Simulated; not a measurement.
# Co2Cr4Ni, RPBE: a self-consistent calculation at fixed positions

Program: an electronic-structure code (development build), plane waves with its own PAW datasets. The cell is a crystal's, with a point defect. It was generated, and needn't be a real material.

## Input

Lengths are in Å, energies in eV and positions fractional. Keys for the starting density, mixing and convergence are left out.

```yaml
crystal:
  lattice:
    - [-0.010337, 4.545345, 4.480974]
    - [4.351033, 0.040005, 4.430632]
    - [4.408567, 4.552538, -0.017529]
  atoms:
    - { symbol: Co, position: [0.006608, 0.994476, 0.977158] }
    - { symbol: Co, position: [0.233235, 0.233849, 0.256535] }
    - { symbol: Cr, position: [0.617388, 0.631314, 0.631794] }
    - { symbol: Cr, position: [0.152399, 0.587887, 0.610096] }
    - { symbol: Cr, position: [0.601817, 0.630773, 0.153673] }
    - { symbol: Cr, position: [0.643835, 0.112707, 0.632346] }
    - { symbol: Ni, position: [0.251034, 0.193857, 0.916522] }
kpoints:
  mp_grid: { grid: [4, 4, 4], shift: [0.0, 0.5, 0.5] }
magnetization:
  spin_polarized: false
scf:
  occupations: { method: fermi_dirac }
  lower_state_search: "off"
hamiltonian:
  pseudopotentials: { kind: paw }
  xc: rpbe
basis:
  ecutwfc: 420
```

## Result

- Free energy: -29616.9470 eV per cell, -4230.9924 eV per atom (its zero depends on the PAW datasets)
- Energy extrapolated to zero smearing: -29616.4757 eV per cell
- Valence electrons: 108
- k-points at the start of the run: 32
- Spin: not polarised

Electrons near each atom are the smooth valence density's integral over a sphere (radii in Å: Co 1.39, Cr 1.40, Ni 1.38). The spheres may overlap, only waves up to 11 Å⁻¹ are summed, and the values aren't ionic charges.

| Atom | Electrons |
|---|---|
| Co 1 | 15.91 |
| Co 2 | 15.93 |
| Cr 3 | 12.58 |
| Cr 4 | 12.80 |
| Cr 5 | 12.61 |
| Cr 6 | 12.87 |
| Ni 7 | 17.82 |

Long-wave Fourier components of the smooth valence density, as its integral over the cell times exp(-iG·r), in electrons:

| h k l | d, Å | Re | Im |
|---|---|---|---|
| 0 0 1 | 5.181 | 9.86 | 10.6 |
| 1 0 0 | 5.169 | -2.36 | -17.2 |
| 1 1 1 | 5.152 | -14.4 | -12.4 |
| 0 1 0 | 5.091 | 4.94 | -13.7 |
| 1 0 1 | 4.529 | 7.27 | -13.0 |
| 1 1 0 | 4.464 | -13.3 | -8.37 |
| 0 1 1 | 4.384 | 16.7 | -7.92 |
| 2 1 1 | 3.191 | 14.6 | 12.6 |
| 0 1 -1 | 3.167 | 23.3 | -14.5 |
| 1 1 2 | 3.167 | 22.8 | -4.27 |
| 1 0 -1 | 3.152 | 19.2 | -12.8 |
| 1 -1 0 | 3.133 | 39.3 | 2.40 |
| 1 2 1 | 3.104 | 11.3 | 13.6 |
| 2 1 2 | 2.729 | 15.2 | -17.7 |

This state isn't known to be the ground state.
